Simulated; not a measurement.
# Mg2Mo2N4, LDA with spin-orbit coupling: a self-consistent calculation at fixed positions

Program: an electronic-structure code (development build), plane waves with its own PAW datasets. The cell is strained, with displaced atoms. It was generated, and needn't be a real material.

## Input

Lengths are in Å, energies in eV and positions fractional. Keys for the starting density, mixing and convergence are left out.

```yaml
crystal:
  lattice:
    - [2.921446, 0.019153, 0.016054]
    - [-1.444131, 2.442439, -0.008405]
    - [0.058187, -0.001583, 10.509312]
  atoms:
    - { symbol: Mg, position: [0.019305, 0.985007, 0.999308] }
    - { symbol: Mg, position: [0.984291, 0.993508, 0.499604] }
    - { symbol: Mo, position: [0.338811, 0.662315, 0.748864], spin: 2, spin_axis: [0.00554, -0.00015, 0.99998] }
    - { symbol: Mo, position: [0.667317, 0.325346, 0.246701], spin: 2, spin_axis: [0.00554, -0.00015, 0.99998] }
    - { symbol: "N", position: [0.342112, 0.673101, 0.137707] }
    - { symbol: "N", position: [0.68063, 0.348841, 0.635765] }
    - { symbol: "N", position: [0.342653, 0.677603, 0.360779] }
    - { symbol: "N", position: [0.70095, 0.344236, 0.864446] }
kpoints:
  mp_grid: { grid: [7, 7, 2], shift: [0.0, 0.0, 0.5] }
magnetization:
  noncollinear: true
  spin_orbit: true
scf:
  occupations: { method: gaussian, width: 0.0127 }
hamiltonian:
  pseudopotentials: { kind: paw_fr }
  xc: lda
basis:
  ecutwfc: 420
```

## Result

- Free energy: -14994.8396 eV per cell, -1874.3549 eV per atom (its zero depends on the PAW datasets)
- Energy extrapolated to zero smearing: -14994.8396 eV per cell
- Valence electrons: 68
- k-points at the start of the run: 98
- Spin: spinor wavefunctions, with every site's spin moment under 0.01 μB

Electrons near each atom are the smooth valence density's integral over a sphere (radii in Å: Mg 1.40, Mo 1.40, N 1.02). The spheres may overlap, only waves up to 11 Å⁻¹ are summed, and the values aren't ionic charges.

| Atom | Electrons |
|---|---|
| Mg 1 | 9.66 |
| Mg 2 | 9.63 |
| Mo 3 | 13.63 |
| Mo 4 | 13.74 |
| N 5 | 5.17 |
| N 6 | 5.13 |
| N 7 | 5.11 |
| N 8 | 5.11 |

Long-wave Fourier components of the smooth valence density, as the integral over the cell of the density times exp(-iG·r), in electrons:

| h k l | d, Å | Re | Im |
|---|---|---|---|
| 0 0 1 | 10.509 | 0.22 | -0.10 |
| 0 0 2 | 5.254 | -7.82 | -0.51 |
| 0 0 3 | 3.503 | -0.29 | 0.37 |
| 0 0 4 | 2.627 | 14.9 | 0.83 |
| 1 0 0 | 2.524 | 1.26 | 0.55 |
| 1 -1 0 | 2.495 | 0.65 | -0.44 |
| 1 0 1 | 2.460 | 2.98 | -0.57 |
| 0 1 0 | 2.452 | 1.21 | 1.07 |
| 1 0 -1 | 2.449 | -2.65 | -1.87 |
| 1 -1 1 | 2.433 | -3.56 | -1.29 |
| 1 -1 -1 | 2.422 | 2.73 | -2.10 |
| 0 1 -1 | 2.388 | 2.97 | 1.00 |
| 0 1 1 | 2.388 | -3.11 | -0.67 |
| 1 0 2 | 2.284 | 18.6 | 0.40 |

This state isn't known to be the ground state.
